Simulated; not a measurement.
# Sr2Mo2O8, a composed functional: a self-consistent calculation at fixed positions

Program: an electronic-structure code (development build), plane waves with its own PAW datasets. The cell matches entry 4001306 of the Crystallography Open Database, at 0.995 times its volume per atom.

## Input

Lengths are in Å, energies in eV and positions fractional. Keys for the starting density, mixing and convergence are left out.

```yaml
crystal:
  lattice:
    - [-2.70100374, 2.70100374, 6.01764845]
    - [2.70100374, -2.70100374, 6.01764845]
    - [2.70100374, 2.70100374, -6.01764845]
  atoms:
    - { symbol: Sr, position: [0.875, 0.625, 0.25] }
    - { symbol: Sr, position: [0.125, 0.375, 0.75] }
    - { symbol: Mo, position: [0.375, 0.125, 0.25] }
    - { symbol: Mo, position: [0.625, 0.875, 0.75] }
    - { symbol: O, position: [0.1579, 0.2806, 0.3519] }
    - { symbol: O, position: [0.7806, 0.9287, 0.1227] }
    - { symbol: O, position: [0.4287, 0.806, 0.1481] }
    - { symbol: O, position: [0.306, 0.6579, 0.3773] }
    - { symbol: O, position: [0.8421, 0.7194, 0.6481] }
    - { symbol: O, position: [0.2194, 0.0713, 0.8773] }
    - { symbol: O, position: [0.5713, 0.194, 0.8519] }
    - { symbol: O, position: [0.694, 0.3421, 0.6227] }
kpoints:
  mp_grid: { grid: [4, 4, 5], shift: [0.0, 0.0, 0.0] }
magnetization:
  spin_polarized: false
scf:
  occupations: { method: fermi_dirac, width: 0.018 }
  lower_state_search: "off"
hamiltonian:
  pseudopotentials: { kind: paw }
  xc:
    exchange: { pbe: { weight: 1.0, kappa: 0.652, mu: 0.1295 } }
    correlation: lda
basis:
  ecutwfc: 420
```

## Result

- Free energy: -21493.4262 eV per cell, -1791.1188 eV per atom (its zero depends on the PAW datasets)
- Energy extrapolated to zero smearing: -21493.4262 eV per cell
- Valence electrons: 96
- k-points at the start of the run: 42
- Spin: not polarised

Electrons near each atom are the smooth valence density's integral over a sphere (radii in Å: Sr 1.40, Mo 1.40, O 0.95). The spheres may overlap, only waves up to 11 Å⁻¹ are summed, and the values aren't ionic charges.

| Atom | Electrons |
|---|---|
| Sr 1 | 8.04 |
| Sr 2 | 8.04 |
| Mo 3 | 14.36 |
| Mo 4 | 14.36 |
| O 5 | 5.76 |
| O 6 | 5.76 |
| O 7 | 5.76 |
| O 8 | 5.76 |
| O 9 | 5.76 |
| O 10 | 5.76 |
| O 11 | 5.76 |
| O 12 | 5.76 |

Long-wave Fourier components of the smooth valence density, as its integral over the cell times exp(-iG·r), in electrons:

| h k l | d, Å | Re | Im |
|---|---|---|---|
| 0 1 0 | 4.928 | 10.6 | 0.00 |
| 0 1 -1 | 4.928 | 10.6 | 0.00 |
| 1 0 0 | 4.928 | -10.6 | 0.00 |
| 1 0 -1 | 4.928 | 10.6 | 0.00 |
| 0 2 -1 | 3.225 | 27.2 | 0.00 |
| 1 1 0 | 3.225 | -27.2 | 0.00 |
| 1 1 -2 | 3.225 | 27.2 | 0.00 |
| 2 0 -1 | 3.225 | -27.2 | 0.00 |
| 1 2 -2 | 3.221 | 12.2 | 0.00 |
| 1 2 -1 | 3.221 | -12.2 | 0.00 |
| 2 1 -2 | 3.221 | -12.2 | 0.00 |
| 2 1 -1 | 3.221 | -12.2 | 0.00 |
| 2 2 -2 | 3.009 | -7.68 | 0.00 |
| 1 -1 1 | 2.701 | -2.97 | 0.00 |

This state isn't known to be the ground state.
